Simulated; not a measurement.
# Fe4Yb2, PBE: a self-consistent calculation at fixed positions

Program: an electronic-structure code (development build), plane waves with its own PAW datasets. The cell matches entry 1523366 of the Crystallography Open Database, at 1.048 times its volume per atom.

## Input

Lengths are in Å, energies in eV and positions fractional. Keys for the starting density, mixing and convergence are left out.

```yaml
crystal:
  lattice:
    - [0.0, 3.67606791, 3.67606791]
    - [3.67606791, 0.0, 3.67606791]
    - [3.67606791, 3.67606791, 0.0]
  atoms:
    - { symbol: Fe, position: [0.625, 0.625, 0.625], spin: 4.0 }
    - { symbol: Fe, position: [0.125, 0.625, 0.625], spin: 4.0 }
    - { symbol: Fe, position: [0.625, 0.625, 0.125], spin: 4.0 }
    - { symbol: Fe, position: [0.625, 0.125, 0.625], spin: 4.0 }
    - { symbol: Yb, position: [0.0, 0.0, 0.0], spin: 1.0 }
    - { symbol: Yb, position: [0.25, 0.25, 0.25], spin: 1.0 }
kpoints:
  mp_grid: { grid: [4, 4, 4], shift: [0.0, 0.0, 0.0] }
magnetization:
  spin_polarized: true
scf:
  occupations: { method: gaussian, width: 0.0786 }
  lower_state_search: "off"
hamiltonian:
  pseudopotentials: { kind: paw }
  xc: pbe
basis:
  ecutwfc: 420
```

## Result

- Free energy: -45511.3726 eV per cell, -7585.2288 eV per atom (its zero depends on the PAW datasets)
- Energy extrapolated to zero smearing: -45511.3458 eV per cell
- Valence electrons: 112
- k-points at the start of the run: 8
- Spin: collinear
- Total spin moment of the cell: about 8.9 μB

Electrons near each atom are the smooth valence density's integral over a sphere (radii in Å: Fe 1.40, Yb 1.40). The spheres may overlap, only waves up to 11 Å⁻¹ are summed, and the values aren't ionic charges. The spin moments are the program's own, from other spheres that don't overlap.

| Atom | Electrons | Spin moment, μB |
|---|---|---|
| Fe 1 | 15.63 | 2.23 |
| Fe 2 | 15.63 | 2.23 |
| Fe 3 | 15.63 | 2.23 |
| Fe 4 | 15.63 | 2.23 |
| Yb 5 | 22.18 | 0.20 |
| Yb 6 | 22.18 | 0.20 |

Long-wave Fourier components of the smooth valence density, as its integral over the cell times exp(-iG·r), in electrons:

| h k l | d, Å | Re | Im |
|---|---|---|---|
| 0 0 1 | 4.245 | 0.46 | -0.46 |
| 0 1 0 | 4.245 | 0.46 | -0.46 |
| 1 0 0 | 4.245 | 0.46 | -0.46 |
| 1 1 1 | 4.245 | 0.46 | 0.46 |
| 0 1 -1 | 2.599 | 29.9 | 0.00 |
| 1 0 -1 | 2.599 | 29.9 | 0.00 |
| 1 1 2 | 2.599 | 29.9 | 0.00 |
| 1 2 1 | 2.599 | 29.9 | 0.00 |
| 1 -1 0 | 2.599 | 29.9 | 0.00 |
| 2 1 1 | 2.599 | 29.9 | 0.00 |
| 0 1 2 | 2.217 | 26.1 | 26.1 |
| 0 2 1 | 2.217 | 26.1 | 26.1 |
| 1 0 2 | 2.217 | 26.1 | 26.1 |
| 1 1 -1 | 2.217 | 26.1 | -26.1 |

This state isn't known to be the ground state.
